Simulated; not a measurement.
# B6Os3Er2, r2SCAN: a self-consistent calculation at fixed positions

Program: an electronic-structure code (development build), plane waves with its own PAW datasets. The cell is a known structure type with other elements put in, at an estimated volume. It was generated, and needn't be a real material.

## Input

Lengths are in Å, energies in eV and positions fractional. Keys for the starting density, mixing and convergence are left out.

```yaml
crystal:
  lattice:
    - [3.95187, 4.429625, 0.0]
    - [3.95187, -4.429625, 0.0]
    - [0.0, 0.0, -3.553142]
  atoms:
    - { symbol: B, position: [0.326, 0.326, 0.5] }
    - { symbol: B, position: [0.674, 0.674, 0.5] }
    - { symbol: Os, position: [0.0, 0.0, 0.5] }
    - { symbol: B, position: [0.391, 0.077, 0.5] }
    - { symbol: B, position: [0.609, 0.923, 0.5] }
    - { symbol: B, position: [0.077, 0.391, 0.5] }
    - { symbol: B, position: [0.923, 0.609, 0.5] }
    - { symbol: Os, position: [0.2246, 0.2246, 0.0] }
    - { symbol: Os, position: [0.7754, 0.7754, 0.0] }
    - { symbol: Er, position: [0.2728, 0.7272, 0.0] }
    - { symbol: Er, position: [0.7272, 0.2728, 0.0] }
kpoints:
  mp_grid: { grid: [3, 3, 5], shift: [0.0, 0.0, 0.0] }
magnetization:
  spin_polarized: false
scf:
  occupations: { method: fermi_dirac }
  lower_state_search: standard
hamiltonian:
  pseudopotentials: { kind: paw }
  xc: r2scan
basis:
  ecutwfc: 500
```

## Result

- Free energy: -59327.0985 eV per cell, -5393.3726 eV per atom (its zero depends on the PAW datasets)
- Energy extrapolated to zero smearing: -59326.7578 eV per cell
- Valence electrons: 110
- k-points at the start of the run: 12
- Spin: not polarised

Electrons near each atom are the smooth valence density's integral over a sphere (radii in Å: B 1.15, Os 1.40, Er 1.40). The spheres may overlap, only waves up to 11 Å⁻¹ are summed, and the values aren't ionic charges.

| Atom | Electrons |
|---|---|
| B 1 | 4.05 |
| B 2 | 4.05 |
| Os 3 | 15.49 |
| B 4 | 3.54 |
| B 5 | 3.54 |
| B 6 | 3.54 |
| B 7 | 3.54 |
| Os 8 | 15.85 |
| Os 9 | 15.85 |
| Er 10 | 20.15 |
| Er 11 | 20.15 |

Long-wave Fourier components of the smooth valence density, as its integral over the cell times exp(-iG·r), in electrons:

| h k l | d, Å | Re | Im |
|---|---|---|---|
| 0 1 0 | 5.898 | 10.8 | 0.00 |
| 1 0 0 | 5.898 | 10.8 | 0.00 |
| 1 -1 0 | 4.430 | 3.50 | 0.00 |
| 1 1 0 | 3.952 | 13.5 | 0.00 |
| 0 0 1 | 3.553 | 32.3 | 0.00 |
| 0 1 1 | 3.043 | -9.50 | 0.00 |
| 0 1 -1 | 3.043 | -9.50 | 0.00 |
| 1 0 1 | 3.043 | -9.50 | 0.00 |
| 1 0 -1 | 3.043 | -9.50 | 0.00 |
| 0 2 0 | 2.949 | -35.1 | 0.00 |
| 2 0 0 | 2.949 | -35.1 | 0.00 |
| 1 -1 1 | 2.772 | -18.4 | 0.00 |
| 1 -1 -1 | 2.772 | -18.4 | 0.00 |
| 1 -2 0 | 2.766 | 20.6 | 0.00 |

This state isn't known to be the ground state.
